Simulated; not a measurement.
# Ba2CaWO6, a composed functional: a self-consistent calculation at fixed positions

Program: an electronic-structure code (development build), plane waves with its own PAW datasets. The cell matches entry 1563079 of the Crystallography Open Database, at 0.976 times its volume per atom.

## Input

Lengths are in Å, energies in eV and positions fractional. Keys for the starting density, mixing and convergence are left out.

```yaml
crystal:
  lattice:
    - [0.0, 5.890315, 0.0]
    - [5.890315, 0.0, 0.0]
    - [2.945157, 2.945157, -4.167437]
  atoms:
    - { symbol: Ba, position: [0.75, 0.25, 0.5] }
    - { symbol: Ba, position: [0.25, 0.75, 0.5] }
    - { symbol: Ca, position: [0.0, 0.0, 0.0] }
    - { symbol: W, position: [0.5, 0.5, 0.0] }
    - { symbol: O, position: [0.2733, 0.2733, 0.4534] }
    - { symbol: O, position: [0.7267, 0.7267, 0.5466] }
    - { symbol: O, position: [0.2793, 0.26188, 0.0] }
    - { symbol: O, position: [0.26188, 0.7207, 0.0] }
    - { symbol: O, position: [0.7207, 0.73812, 0.0] }
    - { symbol: O, position: [0.73812, 0.2793, 0.0] }
kpoints:
  mp_grid: { grid: [4, 4, 4], shift: [0.0, 0.0, 0.0] }
magnetization:
  spin_polarized: false
scf:
  occupations: { method: cold, width: 0.0239 }
  lower_state_search: "off"
hamiltonian:
  pseudopotentials: { kind: paw }
  xc: { exchange: { b88: 0.44, slater: 0.56 }, correlation: lyp }
basis:
  ecutwfc: 420
```

## Result

- Free energy: -26987.7143 eV per cell, -2698.7714 eV per atom (its zero depends on the PAW datasets)
- Energy extrapolated to zero smearing: -26987.7143 eV per cell
- Valence electrons: 80
- k-points at the start of the run: 14
- Spin: not polarised

Electrons near each atom are the smooth valence density's integral over a sphere (radii in Å: Ba 1.40, Ca 1.40, W 1.40, O 0.95). The spheres may overlap, only waves up to 11 Å⁻¹ are summed, and the values aren't ionic charges.

| Atom | Electrons |
|---|---|
| Ba 1 | 7.35 |
| Ba 2 | 7.35 |
| Ca 3 | 8.87 |
| W 4 | 13.73 |
| O 5 | 5.74 |
| O 6 | 5.74 |
| O 7 | 5.73 |
| O 8 | 5.73 |
| O 9 | 5.73 |
| O 10 | 5.73 |

Long-wave Fourier components of the smooth valence density, as the integral over the cell of the density times exp(-iG·r), in electrons:

| h k l | d, Å | Re | Im |
|---|---|---|---|
| 0 1 0 | 4.810 | -7.06 | 0.00 |
| 0 1 1 | 4.810 | -7.06 | 0.00 |
| 1 0 0 | 4.810 | -7.06 | 0.00 |
| 1 0 1 | 4.810 | -7.06 | 0.00 |
| 0 0 1 | 4.167 | 16.7 | 0.00 |
| 1 1 1 | 4.165 | 16.5 | 0.00 |
| 1 -1 0 | 4.165 | 16.5 | 0.00 |
| 1 1 0 | 2.946 | 10.8 | 0.00 |
| 1 1 2 | 2.946 | 10.8 | 0.00 |
| 1 -1 1 | 2.946 | 10.8 | 0.00 |
| 1 -1 -1 | 2.946 | 10.8 | 0.00 |
| 0 2 1 | 2.945 | 10.9 | 0.00 |
| 2 0 1 | 2.945 | 10.9 | 0.00 |
| 0 1 2 | 2.513 | 0.44 | 0.00 |

This state isn't known to be the ground state.
